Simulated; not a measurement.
# Si4O8, r2SCAN: a self-consistent calculation at fixed positions

Program: an electronic-structure code (development build), plane waves with its own PAW datasets. The cell matches entry 9006297 of the Crystallography Open Database, at 0.996 times its volume per atom.

## Input

Lengths are in Å, energies in eV and positions fractional. Keys for the starting density, mixing and convergence are left out.

```yaml
crystal:
  lattice:
    - [5.85850576, 0.0, 0.0]
    - [-0.00618241, 5.14558123, 0.0]
    - [-0.06827616, -0.25062224, 5.32482112]
  atoms:
    - { symbol: Si, position: [0.09993, 0.21417, 0.23644] }
    - { symbol: Si, position: [0.84312, 0.8511, 0.49421] }
    - { symbol: Si, position: [0.1003, 0.4777, 0.74039] }
    - { symbol: Si, position: [0.53953, 0.35064, 0.49265] }
    - { symbol: O, position: [0.00245, 0.33899, 0.98339] }
    - { symbol: O, position: [0.68637, 0.59987, 0.40748] }
    - { symbol: O, position: [0.99205, 0.35273, 0.48362] }
    - { symbol: O, position: [0.37609, 0.2412, 0.26115] }
    - { symbol: O, position: [0.37645, 0.45195, 0.72274] }
    - { symbol: O, position: [0.00933, 0.77384, 0.72822] }
    - { symbol: O, position: [0.00859, 0.91962, 0.2612] }
    - { symbol: O, position: [0.69721, 0.10951, 0.57922] }
kpoints:
  mp_grid: { grid: [3, 4, 4], shift: [0.5, 0.5, 0.0] }
magnetization:
  spin_polarized: false
scf:
  occupations: { method: fermi_dirac }
  lower_state_search: "off"
hamiltonian:
  pseudopotentials: { kind: paw }
  xc: r2scan
basis:
  ecutwfc: 500
```

## Result

- Free energy: -7118.0162 eV per cell, -593.1680 eV per atom (its zero depends on the PAW datasets)
- Energy extrapolated to zero smearing: -7118.0162 eV per cell
- Valence electrons: 64
- k-points at the start of the run: 24
- Spin: not polarised

Electrons near each atom are the smooth valence density's integral over a sphere (radii in Å: Si 1.40, O 0.95). The spheres may overlap, only waves up to 11 Å⁻¹ are summed, and the values aren't ionic charges.

| Atom | Electrons |
|---|---|
| Si 1 | 7.37 |
| Si 2 | 7.06 |
| Si 3 | 7.37 |
| Si 4 | 7.10 |
| O 5 | 6.00 |
| O 6 | 6.01 |
| O 7 | 6.10 |
| O 8 | 6.00 |
| O 9 | 6.00 |
| O 10 | 6.00 |
| O 11 | 6.00 |
| O 12 | 6.01 |

Long-wave Fourier components of the smooth valence density, as its integral over the cell times exp(-iG·r), in electrons:

| h k l | d, Å | Re | Im |
|---|---|---|---|
| 1 0 0 | 5.858 | 13.5 | 1.94 |
| 0 0 1 | 5.325 | -16.7 | -0.69 |
| 0 1 0 | 5.140 | -7.49 | -10.9 |
| 1 0 -1 | 3.966 | 3.28 | -9.66 |
| 1 0 1 | 3.915 | 3.95 | -8.90 |
| 1 -1 0 | 3.867 | 9.09 | -0.21 |
| 1 1 0 | 3.860 | -2.08 | 8.26 |
| 0 1 -1 | 3.788 | 4.98 | 6.09 |
| 0 1 1 | 3.614 | -3.12 | -6.34 |
| 1 1 -1 | 3.192 | 8.13 | -6.77 |
| 1 -1 1 | 3.170 | -7.93 | -6.42 |
| 1 -1 -1 | 3.090 | 4.38 | 9.72 |
| 1 1 1 | 3.062 | -10.5 | -0.01 |
| 2 0 0 | 2.929 | 12.5 | 1.14 |

This state isn't known to be the ground state.
